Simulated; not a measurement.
# SmO3V, r2SCAN +U: a self-consistent calculation at fixed positions

Program: an electronic-structure code (development build), plane waves with its own PAW datasets. The cell is a known structure type with other elements put in, at an estimated volume. It was generated, and needn't be a real material.

## Input

Lengths are in Å, energies in eV and positions fractional. Keys for the starting density, mixing and convergence are left out.

```yaml
crystal:
  lattice:
    - [3.84543587, 0.0, 0.0]
    - [0.0, 3.84543587, 0.0]
    - [0.0, 0.0, 3.84543587]
  atoms:
    - { symbol: Sm, position: [0.0, 0.0, 0.0] }
    - { symbol: O, position: [0.5, 0.5, 0.0] }
    - { symbol: O, position: [0.0, 0.5, 0.5] }
    - { symbol: O, position: [0.5, 0.0, 0.5] }
    - { symbol: V, position: [0.5, 0.5, 0.5] }
kpoints:
  mp_grid: { grid: [5, 5, 5], shift: [0.5, 0.5, 0.5] }
magnetization:
  spin_polarized: true
scf:
  occupations: { method: fermi_dirac, width: 0.0157 }
hamiltonian:
  pseudopotentials: { kind: paw }
  xc: r2scan
  hubbard:
    projectors: all-electron-ortho-atomic
    sites:
      - { species: Sm, l: f, u_eff: 2.26 }
      - { species: V, l: d, u_eff: 6.56 }
basis:
  ecutwfc: 500
```

## Result

- Free energy: -12883.9121 eV per cell, -2576.7824 eV per atom (its zero depends on the PAW datasets)
- Energy extrapolated to zero smearing: -12883.9113 eV per cell
- Valence electrons: 47
- k-points at the start of the run: 63 (the crystal's symmetry wasn't imposed)
- Spin: collinear
- Total spin moment of the cell: about 7.0 μB

Electrons near each atom are the smooth valence density's integral over a sphere (radii in Å: Sm 1.40, O 0.95, V 1.40). The spheres may overlap, only waves up to 11 Å⁻¹ are summed, and the values aren't ionic charges. The spin moments are the program's own, from other spheres that don't overlap.

| Atom | Electrons | Spin moment, μB |
|---|---|---|
| Sm 1 | 13.44 | 5.14 |
| O 2 | 5.83 | -0.04 |
| O 3 | 5.83 | -0.04 |
| O 4 | 5.82 | -0.07 |
| V 5 | 13.51 | 1.47 |

Long-wave Fourier components of the smooth valence density, as the integral over the cell of the density times exp(-iG·r), in electrons:

| h k l | d, Å | Re | Im |
|---|---|---|---|
| 0 0 1 | 3.845 | -4.19 | 0.00 |
| 0 1 0 | 3.845 | -4.21 | 0.00 |
| 1 0 0 | 3.845 | -4.19 | 0.00 |
| 0 1 1 | 2.719 | 11.2 | 0.00 |
| 0 1 -1 | 2.719 | 11.1 | 0.00 |
| 1 0 1 | 2.719 | 11.2 | 0.00 |
| 1 0 -1 | 2.719 | 11.1 | 0.00 |
| 1 1 0 | 2.719 | 11.2 | 0.00 |
| 1 -1 0 | 2.719 | 11.1 | 0.00 |
| 1 1 1 | 2.220 | 10.1 | 0.00 |
| 1 1 -1 | 2.220 | 10.2 | 0.00 |
| 1 -1 1 | 2.220 | 10.2 | 0.00 |
| 1 -1 -1 | 2.220 | 10.2 | 0.00 |
| 0 0 2 | 1.923 | 18.8 | 0.00 |

This state isn't known to be the ground state. An open f shell has many self-consistent states, and a run often ends in a higher one.
